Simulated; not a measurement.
# As4Er2Ni8, a composed functional +U: a self-consistent calculation at fixed positions

Program: an electronic-structure code (development build), plane waves with its own PAW datasets. The cell is strained, with displaced atoms. It was generated, and needn't be a real material.

## Input

Lengths are in Å, energies in eV and positions fractional. Keys for the starting density, mixing and convergence are left out.

```yaml
crystal:
  lattice:
    - [7.122753, -0.093623, -0.013183]
    - [-0.093623, 7.211008, -0.02497]
    - [-0.006864, -0.013001, 3.772031]
  atoms:
    - { symbol: As, position: [0.223074, 0.803111, 0.975089] }
    - { symbol: As, position: [0.756327, 0.724227, 0.433665] }
    - { symbol: As, position: [0.779107, 0.19251, 0.896821] }
    - { symbol: As, position: [0.28245, 0.28387, 0.478879] }
    - { symbol: Er, position: [0.957951, 0.983151, 0.566833] }
    - { symbol: Er, position: [0.493233, 0.503018, 0.08433] }
    - { symbol: Ni, position: [0.365907, 0.075312, 0.878566] }
    - { symbol: Ni, position: [0.410979, 0.86996, 0.551131] }
    - { symbol: Ni, position: [0.662817, 0.949535, 0.993943] }
    - { symbol: Ni, position: [0.599607, 0.145087, 0.523271] }
    - { symbol: Ni, position: [0.8373, 0.398373, 0.551622] }
    - { symbol: Ni, position: [0.909065, 0.641042, 0.058877] }
    - { symbol: Ni, position: [0.123055, 0.603407, 0.554547] }
    - { symbol: Ni, position: [0.092676, 0.341372, 0.939347] }
kpoints:
  mp_grid: { grid: [3, 3, 5], shift: [0.5, 0.0, 0.5] }
magnetization:
  spin_polarized: false
scf:
  occupations: { method: fermi_dirac, width: 0.0702 }
hamiltonian:
  pseudopotentials: { kind: paw }
  xc: { exchange: pbe, correlation: lda }
  hubbard:
    projectors: all-electron-ortho-atomic
    sites: [{ species: Ni, l: d, u: 3.48, j: 0.6 }]
basis:
  ecutwfc: 420
```

## Result

- Free energy: -90848.6022 eV per cell, -6489.1859 eV per atom (its zero depends on the PAW datasets)
- Energy extrapolated to zero smearing: -90848.2649 eV per cell
- Valence electrons: 248
- k-points at the start of the run: 23
- Spin: not polarised

Electrons near each atom are the smooth valence density's integral over a sphere (radii in Å: As 1.40, Er 1.40, Ni 1.38). The spheres may overlap, only waves up to 11 Å⁻¹ are summed, and the values aren't ionic charges.

| Atom | Electrons |
|---|---|
| As 1 | 14.71 |
| As 2 | 15.18 |
| As 3 | 15.89 |
| As 4 | 14.53 |
| Er 5 | 20.55 |
| Er 6 | 20.15 |
| Ni 7 | 18.65 |
| Ni 8 | 18.43 |
| Ni 9 | 18.52 |
| Ni 10 | 18.74 |
| Ni 11 | 18.25 |
| Ni 12 | 18.54 |
| Ni 13 | 17.97 |
| Ni 14 | 17.99 |

Eigenvalues of the Hubbard occupation matrices (for one spin):

- Ni 7 3d: 0.85 0.87 0.92 0.93 0.94
- Ni 8 3d: 0.85 0.87 0.92 0.93 0.94
- Ni 9 3d: 0.88 0.89 0.91 0.92 0.94
- Ni 10 3d: 0.88 0.88 0.91 0.92 0.94
- Ni 11 3d: 0.87 0.89 0.91 0.93 0.94
- Ni 12 3d: 0.85 0.89 0.92 0.93 0.93
- Ni 13 3d: 0.86 0.90 0.91 0.92 0.93
- Ni 14 3d: 0.84 0.89 0.92 0.93 0.94

Long-wave Fourier components of the smooth valence density, as its integral over the cell times exp(-iG·r), in electrons:

| h k l | d, Å | Re | Im |
|---|---|---|---|
| 0 1 0 | 7.209 | 10.4 | -1.69 |
| 1 0 0 | 7.121 | 3.14 | 9.91 |
| 1 -1 0 | 5.134 | -31.8 | -2.21 |
| 1 1 0 | 5.001 | -25.7 | 14.3 |
| 0 0 1 | 3.772 | -6.02 | 28.9 |
| 0 2 0 | 3.604 | 9.15 | -0.47 |
| 2 0 0 | 3.560 | -4.25 | 14.2 |
| 0 1 -1 | 3.352 | -24.4 | -23.2 |
| 1 0 -1 | 3.338 | -17.2 | -13.8 |
| 0 1 1 | 3.333 | 11.7 | 26.4 |
| 1 0 1 | 3.328 | 1.94 | 4.51 |
| 1 -2 0 | 3.250 | -25.8 | 6.25 |
| 2 -1 0 | 3.226 | -2.38 | 2.47 |
| 1 2 0 | 3.183 | 0.96 | 8.82 |

This state isn't known to be the ground state.
